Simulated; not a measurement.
# Zn3Ge2S8K2, RPBE: a self-consistent calculation at fixed positions

Program: an electronic-structure code (development build), plane waves with its own PAW datasets. The cell is a known structure type with other elements put in, at an estimated volume. It was generated, and needn't be a real material.

## Input

Lengths are in Å, energies in eV and positions fractional. Keys for the starting density, mixing and convergence are left out.

```yaml
crystal:
  lattice:
    - [4.64145, 4.044507, 0.0]
    - [4.64145, -4.044507, 0.0]
    - [0.755854, 0.0, -9.319056]
  atoms:
    - { symbol: Zn, position: [0.63938, 0.36062, 0.5] }
    - { symbol: Zn, position: [0.15704, 0.84296, 0.5] }
    - { symbol: Zn, position: [0.47977, 0.52023, 0.0] }
    - { symbol: Ge, position: [0.10308, 0.42846, 0.27003] }
    - { symbol: Ge, position: [0.57154, 0.89692, 0.72997] }
    - { symbol: S, position: [0.226, 0.2706, 0.4598] }
    - { symbol: S, position: [0.7294, 0.774, 0.5402] }
    - { symbol: S, position: [0.248, 0.2766, 0.0777] }
    - { symbol: S, position: [0.7234, 0.752, 0.9223] }
    - { symbol: S, position: [0.7606, 0.3964, 0.2591] }
    - { symbol: S, position: [0.6036, 0.2394, 0.7409] }
    - { symbol: S, position: [0.1622, 0.7646, 0.2555] }
    - { symbol: S, position: [0.2354, 0.8378, 0.7445] }
    - { symbol: K, position: [0.6326, 0.936, 0.2286] }
    - { symbol: K, position: [0.064, 0.3674, 0.7714] }
kpoints:
  mp_grid: { grid: [3, 3, 2], shift: [0.0, 0.0, 0.0] }
magnetization:
  spin_polarized: false
scf:
  occupations: { method: fermi_dirac, width: 0.0277 }
  lower_state_search: "off"
hamiltonian:
  pseudopotentials: { kind: paw }
  xc: rpbe
basis:
  ecutwfc: 420
```

## Result

- Free energy: -28912.7926 eV per cell, -1927.5195 eV per atom (its zero depends on the PAW datasets)
- Energy extrapolated to zero smearing: -28912.7926 eV per cell
- Valence electrons: 130
- k-points at the start of the run: 8
- Spin: not polarised

Electrons near each atom are the smooth valence density's integral over a sphere (radii in Å: Zn 1.40, Ge 1.40, S 1.32, K 1.40). The spheres may overlap, only waves up to 11 Å⁻¹ are summed, and the values aren't ionic charges.

| Atom | Electrons |
|---|---|
| Zn 1 | 11.08 |
| Zn 2 | 11.06 |
| Zn 3 | 11.15 |
| Ge 4 | 13.74 |
| Ge 5 | 13.74 |
| S 6 | 5.46 |
| S 7 | 5.46 |
| S 8 | 5.45 |
| S 9 | 5.45 |
| S 10 | 5.47 |
| S 11 | 5.47 |
| S 12 | 5.44 |
| S 13 | 5.44 |
| K 14 | 7.87 |
| K 15 | 7.87 |

Long-wave Fourier components of the smooth valence density, as its integral over the cell times exp(-iG·r), in electrons:

| h k l | d, Å | Re | Im |
|---|---|---|---|
| 0 0 1 | 9.319 | -14.5 | 0.00 |
| 0 1 0 | 6.090 | -12.2 | 2.83 |
| 1 0 0 | 6.090 | -12.2 | -2.83 |
| 0 1 1 | 5.227 | -18.0 | 15.9 |
| 1 0 1 | 5.227 | -18.0 | -15.9 |
| 0 1 -1 | 4.978 | -1.09 | -15.1 |
| 1 0 -1 | 4.978 | -1.09 | 15.1 |
| 0 0 2 | 4.660 | -10.3 | 0.00 |
| 1 1 0 | 4.626 | -9.59 | 0.00 |
| 1 1 1 | 4.284 | -1.12 | 0.00 |
| 1 -1 0 | 4.045 | -6.60 | 8.76 |
| 1 1 -1 | 4.016 | -15.2 | 0.00 |
| 0 1 2 | 3.799 | -8.41 | -6.36 |
| 1 0 2 | 3.799 | -8.41 | 6.36 |

This state isn't known to be the ground state.
